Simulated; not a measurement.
# Ge8, r2SCAN: a self-consistent calculation at fixed positions

Program: an electronic-structure code (development build), plane waves with its own PAW datasets. The cell is strained, with displaced atoms. It was generated, and needn't be a real material.

## Input

Lengths are in Å, energies in eV and positions fractional. Keys for the starting density, mixing and convergence are left out.

```yaml
crystal:
  lattice:
    - [-5.785347, -0.066866, -0.011796]
    - [0.011796, 0.050006, 5.613653]
    - [2.965437, 5.467332, 2.86273]
  atoms:
    - { symbol: Ge, position: [0.002148, 0.027307, 0.986906] }
    - { symbol: Ge, position: [0.463179, 0.498473, 0.992118] }
    - { symbol: Ge, position: [0.785039, 0.750994, 0.51547] }
    - { symbol: Ge, position: [0.256515, 0.261485, 0.520669] }
    - { symbol: Ge, position: [0.874493, 0.161838, 0.24586] }
    - { symbol: Ge, position: [0.329535, 0.592283, 0.211027] }
    - { symbol: Ge, position: [0.616911, 0.911815, 0.734647] }
    - { symbol: Ge, position: [0.147932, 0.331585, 0.726621] }
kpoints:
  mp_grid: { grid: [4, 4, 4], shift: [0.5, 0.0, 0.5] }
magnetization:
  spin_polarized: false
scf:
  occupations: { method: fermi_dirac, width: 0.071 }
  lower_state_search: "off"
hamiltonian:
  pseudopotentials: { kind: paw }
  xc: r2scan
basis:
  ecutwfc: 500
```

## Result

- Free energy: -34419.4420 eV per cell, -4302.4302 eV per atom (its zero depends on the PAW datasets)
- Energy extrapolated to zero smearing: -34419.4359 eV per cell
- Valence electrons: 112
- k-points at the start of the run: 32
- Spin: not polarised

Electrons near each atom are the smooth valence density's integral over a sphere (radii in Å: Ge 1.40). The spheres may overlap, only waves up to 11 Å⁻¹ are summed, and the values aren't ionic charges.

| Atom | Electrons |
|---|---|
| Ge 1 | 13.11 |
| Ge 2 | 13.23 |
| Ge 3 | 12.86 |
| Ge 4 | 13.80 |
| Ge 5 | 13.07 |
| Ge 6 | 13.19 |
| Ge 7 | 13.07 |
| Ge 8 | 13.67 |

Long-wave Fourier components of the smooth valence density, as its integral over the cell times exp(-iG·r), in electrons:

| h k l | d, Å | Re | Im |
|---|---|---|---|
| 0 0 1 | 5.407 | 0.40 | 4.51 |
| 1 0 -1 | 5.152 | -3.59 | -0.33 |
| 1 0 0 | 5.051 | 3.40 | -6.78 |
| 0 1 1 | 5.019 | -0.97 | 8.03 |
| 0 1 0 | 4.945 | -0.39 | -9.80 |
| 1 -1 -1 | 4.036 | -1.51 | -2.13 |
| 1 1 0 | 4.020 | -1.49 | 7.61 |
| 1 -1 -2 | 3.281 | 32.4 | -33.4 |
| 1 1 -1 | 3.232 | 42.8 | 37.5 |
| 1 1 1 | 3.221 | 45.6 | -40.8 |
| 1 -1 0 | 3.189 | 37.7 | 40.5 |
| 1 0 -2 | 3.093 | 5.82 | -2.69 |
| 0 1 2 | 3.058 | -2.09 | 9.23 |
| 1 0 1 | 3.027 | -2.26 | -6.71 |

This state isn't known to be the ground state.
